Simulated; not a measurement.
# CdCrF6, r2SCAN: a self-consistent calculation at fixed positions

Program: an electronic-structure code (development build), plane waves with its own PAW datasets. The cell is strained, with displaced atoms. It was generated, and needn't be a real material.

## Input

Lengths are in Å, energies in eV and positions fractional. Keys for the starting density, mixing and convergence are left out.

```yaml
crystal:
  lattice:
    - [2.562912, 4.416294, 0.006476]
    - [-2.562859, 4.416263, -0.00034]
    - [0.006203, -2.940952, 4.685792]
  atoms:
    - { symbol: Cd, position: [0.493232, 0.484883, 0.47315] }
    - { symbol: Cr, position: [0.987908, 0.011712, 0.977557] }
    - { symbol: F, position: [0.207893, 0.640901, 0.781792] }
    - { symbol: F, position: [0.922114, 0.237407, 0.790494] }
    - { symbol: F, position: [0.635101, 0.949489, 0.788823] }
    - { symbol: F, position: [0.775989, 0.364671, 0.24595] }
    - { symbol: F, position: [0.092129, 0.788547, 0.246282] }
    - { symbol: F, position: [0.371466, 0.096963, 0.239934] }
kpoints:
  mp_grid: { grid: [4, 4, 4], shift: [0.5, 0.5, 0.0] }
magnetization:
  spin_polarized: false
scf:
  occupations: { method: fermi_dirac }
  lower_state_search: "off"
hamiltonian:
  pseudopotentials: { kind: paw }
  xc: r2scan
basis:
  ecutwfc: 500
```

## Result

- Free energy: -16511.0309 eV per cell, -2063.8789 eV per atom (its zero depends on the PAW datasets)
- Energy extrapolated to zero smearing: -16510.8490 eV per cell
- Valence electrons: 76
- k-points at the start of the run: 32
- Spin: not polarised

Electrons near each atom are the smooth valence density's integral over a sphere (radii in Å: Cd 1.40, Cr 1.40, F 0.96). The spheres may overlap, only waves up to 11 Å⁻¹ are summed, and the values aren't ionic charges.

| Atom | Electrons |
|---|---|
| Cd 1 | 18.77 |
| Cr 2 | 15.33 |
| F 3 | 6.74 |
| F 4 | 6.77 |
| F 5 | 6.75 |
| F 6 | 6.76 |
| F 7 | 6.73 |
| F 8 | 6.76 |

Long-wave Fourier components of the smooth valence density, as its integral over the cell times exp(-iG·r), in electrons:

| h k l | d, Å | Re | Im |
|---|---|---|---|
| 0 0 1 | 4.688 | 0.00 | -1.89 |
| 1 0 0 | 4.232 | -0.17 | -0.07 |
| 0 1 0 | 4.226 | -0.08 | -3.90 |
| 1 1 -1 | 4.212 | -0.34 | 0.21 |
| 0 1 -1 | 3.753 | 28.7 | -3.47 |
| 1 0 -1 | 3.745 | 28.8 | -3.05 |
| 1 1 0 | 3.742 | 29.0 | 3.26 |
| 1 0 1 | 2.759 | 18.6 | 5.77 |
| 0 1 1 | 2.753 | 19.3 | 3.51 |
| 1 1 -2 | 2.749 | 18.3 | -6.58 |
| 1 -1 0 | 2.563 | 5.02 | -0.55 |
| 2 1 -1 | 2.553 | 6.50 | 0.09 |
| 1 2 -1 | 2.553 | 7.69 | 0.13 |
| 0 1 -2 | 2.377 | -7.01 | 0.29 |

This state isn't known to be the ground state.
